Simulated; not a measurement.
# IrBaO3, HSE06: a self-consistent calculation at fixed positions

Program: an electronic-structure code (development build), plane waves with its own PAW datasets. The cell is strained, with displaced atoms. It was generated, and needn't be a real material.

## Input

Lengths are in Å, energies in eV and positions fractional. Keys for the starting density, mixing and convergence are left out.

```yaml
crystal:
  lattice:
    - [4.020893, 0.015253, 0.013148]
    - [0.015253, 4.036025, 0.000773]
    - [0.013148, 0.000773, 4.045542]
  atoms:
    - { symbol: Ir, position: [0.981161, 0.992213, 0.963133], spin: 1.0 }
    - { symbol: Ba, position: [0.498771, 0.491286, 0.512932] }
    - { symbol: O, position: [0.485981, 0.013724, 0.991196] }
    - { symbol: O, position: [0.991838, 0.497837, 0.993405] }
    - { symbol: O, position: [0.002536, 0.01305, 0.482388] }
kpoints:
  mp_grid: { grid: [5, 5, 5], shift: [0, 0, 0] }
magnetization:
  spin_polarized: true
scf:
  occupations: { method: fermi_dirac }
hamiltonian:
  pseudopotentials: { kind: paw }
  xc: hse06
basis:
  ecutwfc: 420
```

## Result

- Free energy: -19592.6960 eV per cell, -3918.5392 eV per atom (its zero depends on the PAW datasets)
- Energy extrapolated to zero smearing: -19592.6795 eV per cell
- Valence electrons: 45
- k-points at the start of the run: 63
- Spin: collinear
- Total spin moment of the cell: about 1.0 μB

Electrons near each atom are the smooth valence density's integral over a sphere (radii in Å: Ir 1.40, Ba 1.40, O 0.95). The spheres may overlap, only waves up to 11 Å⁻¹ are summed, and the values aren't ionic charges. The spin moments are the program's own, from other spheres that don't overlap.

| Atom | Electrons | Spin moment, μB |
|---|---|---|
| Ir 1 | 16.31 | 0.44 |
| Ba 2 | 7.41 | 0.00 |
| O 3 | 5.75 | 0.13 |
| O 4 | 5.75 | 0.11 |
| O 5 | 5.75 | 0.14 |

Long-wave Fourier components of the smooth valence density, as its integral over the cell times exp(-iG·r), in electrons:

| h k l | d, Å | Re | Im |
|---|---|---|---|
| 0 0 1 | 4.045 | 11.8 | 3.17 |
| 0 1 0 | 4.036 | 12.0 | -0.64 |
| 1 0 0 | 4.021 | 12.0 | 1.12 |
| 1 0 1 | 2.861 | 7.47 | 2.35 |
| 1 1 0 | 2.859 | 7.84 | 1.04 |
| 0 1 1 | 2.858 | 7.62 | 2.02 |
| 0 1 -1 | 2.857 | 7.89 | -0.94 |
| 1 0 -1 | 2.843 | 7.94 | -0.33 |
| 1 -1 0 | 2.838 | 7.98 | -0.14 |
| 1 1 1 | 2.340 | -6.08 | 2.31 |
| 1 1 -1 | 2.330 | -5.38 | 0.14 |
| 1 -1 1 | 2.328 | -5.62 | 0.67 |
| 1 -1 -1 | 2.318 | -5.50 | -1.53 |
| 0 0 2 | 2.023 | 15.2 | 3.72 |

This state isn't known to be the ground state.
